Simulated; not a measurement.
# Cs, r2SCAN: a self-consistent calculation at fixed positions

Program: an electronic-structure code (development build), plane waves with its own PAW datasets. The system is an isolated atom, molecule or cluster in a periodic box.

## Input

Lengths are in Å, energies in eV and positions fractional. Keys for the starting density, mixing and convergence are left out.

```yaml
crystal:
  lattice:
    - [11.789235, 0.0, 0.0]
    - [0.0, 11.23485, 0.0]
    - [0.0, 0.0, 11.293276]
  atoms:
    - { symbol: Cs, position: [0.902092, 0.936008, 0.88347] }
kpoints:
  mp_grid: { grid: [1, 1, 1], shift: [0.0, 0.0, 0.0] }
magnetization:
  spin_polarized: false
scf:
  occupations: { method: fermi_dirac }
  lower_state_search: "off"
hamiltonian:
  pseudopotentials: { kind: paw }
  xc: r2scan
basis:
  ecutwfc: 500
```

## Result

- Free energy: -5685.2014 eV per cell, -5685.2014 eV per atom (its zero depends on the PAW datasets)
- Energy extrapolated to zero smearing: -5685.1321 eV per cell
- Valence electrons: 9
- k-points at the start of the run: 1
- Spin: not polarised

Electrons near each atom are the smooth valence density's integral over a sphere (radii in Å: Cs 1.40). The spheres may overlap, only waves up to 11 Å⁻¹ are summed, and the values aren't ionic charges.

| Atom | Electrons |
|---|---|
| Cs 1 | 6.65 |

Long-wave Fourier components of the smooth valence density, as its integral over the cell times exp(-iG·r), in electrons:

| h k l | d, Å | Re | Im |
|---|---|---|---|
| 1 0 0 | 11.789 | 6.59 | 4.66 |
| 0 0 1 | 11.293 | 5.94 | 5.34 |
| 0 1 0 | 11.235 | 7.34 | 3.12 |
| 1 0 1 | 8.155 | 1.62 | 7.12 |
| 1 0 -1 | 8.155 | 7.26 | -0.85 |
| 1 1 0 | 8.133 | 3.83 | 6.21 |
| 1 -1 0 | 8.133 | 7.13 | 1.54 |
| 0 1 1 | 7.965 | 3.06 | 6.56 |
| 0 1 -1 | 7.965 | 6.84 | -2.34 |
| 1 1 1 | 6.600 | -1.19 | 6.59 |
| 1 1 -1 | 6.600 | 6.42 | 1.88 |
| 1 -1 1 | 6.600 | 3.92 | 5.43 |
| 1 -1 -1 | 6.600 | 5.81 | -3.32 |
| 2 0 0 | 5.895 | 2.12 | 5.98 |

This state isn't known to be the ground state.
